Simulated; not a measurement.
# C4O4, r2SCAN: a self-consistent calculation at fixed positions

Program: an electronic-structure code (development build), plane waves with its own PAW datasets. The cell is strained, with displaced atoms. It was generated, and needn't be a real material.

## Input

Lengths are in Å, energies in eV and positions fractional. Keys for the starting density, mixing and convergence are left out.

```yaml
crystal:
  lattice:
    - [5.77273928, 0.01474332, 0.01226617]
    - [0.01474332, 5.69870683, -0.01190827]
    - [0.01226617, -0.01190827, 5.77803096]
  atoms:
    - { symbol: C, position: [0.97792489, 0.94675447, 0.95527547] }
    - { symbol: C, position: [0.55619951, 0.01125153, 0.44753143] }
    - { symbol: C, position: [0.46133772, 0.54165863, 0.0581852] }
    - { symbol: C, position: [0.05919725, 0.45777349, 0.55910418] }
    - { symbol: O, position: [0.04787839, 0.07334501, 0.04685243] }
    - { symbol: O, position: [0.429649, 0.9597142, 0.54480663] }
    - { symbol: O, position: [0.56673387, 0.42950048, 0.95066143] }
    - { symbol: O, position: [0.91015236, 0.56479903, 0.42597688] }
kpoints:
  mp_grid: { grid: [3, 3, 3], shift: [0.5, 0.5, 0.0] }
magnetization:
  spin_polarized: false
scf:
  occupations: { method: fermi_dirac }
  lower_state_search: "off"
hamiltonian:
  pseudopotentials: { kind: paw }
  xc: r2scan
basis:
  ecutwfc: 500
```

## Result

- Free energy: -3267.8736 eV per cell, -408.4842 eV per atom (its zero depends on the PAW datasets)
- Energy extrapolated to zero smearing: -3267.8736 eV per cell
- Valence electrons: 40
- k-points at the start of the run: 14
- Spin: not polarised

Electrons near each atom are the smooth valence density's integral over a sphere (radii in Å: C 1.06, O 0.95). The spheres may overlap, only waves up to 11 Å⁻¹ are summed, and the values aren't ionic charges.

| Atom | Electrons |
|---|---|
| C 1 | 5.65 |
| C 2 | 5.75 |
| C 3 | 5.07 |
| C 4 | 3.85 |
| O 5 | 6.33 |
| O 6 | 6.37 |
| O 7 | 6.13 |
| O 8 | 5.69 |

Long-wave Fourier components of the smooth valence density, as its integral over the cell times exp(-iG·r), in electrons:

| h k l | d, Å | Re | Im |
|---|---|---|---|
| 0 0 1 | 5.778 | 0.40 | -1.06 |
| 1 0 0 | 5.773 | -0.03 | 0.91 |
| 0 1 0 | 5.699 | 0.35 | -0.30 |
| 1 0 1 | 4.093 | 2.25 | -2.39 |
| 1 0 -1 | 4.075 | -0.02 | 2.15 |
| 1 1 0 | 4.066 | -0.15 | -4.40 |
| 0 1 -1 | 4.066 | -1.53 | -5.15 |
| 0 1 1 | 4.049 | -0.05 | -4.05 |
| 1 -1 0 | 4.045 | 0.76 | -4.74 |
| 1 1 1 | 3.325 | 22.9 | 1.38 |
| 1 1 -1 | 3.325 | 24.1 | -0.63 |
| 1 -1 1 | 3.323 | 22.2 | -0.04 |
| 1 -1 -1 | 3.304 | 21.7 | 0.58 |
| 0 0 2 | 2.889 | 19.3 | 0.94 |

This state isn't known to be the ground state.
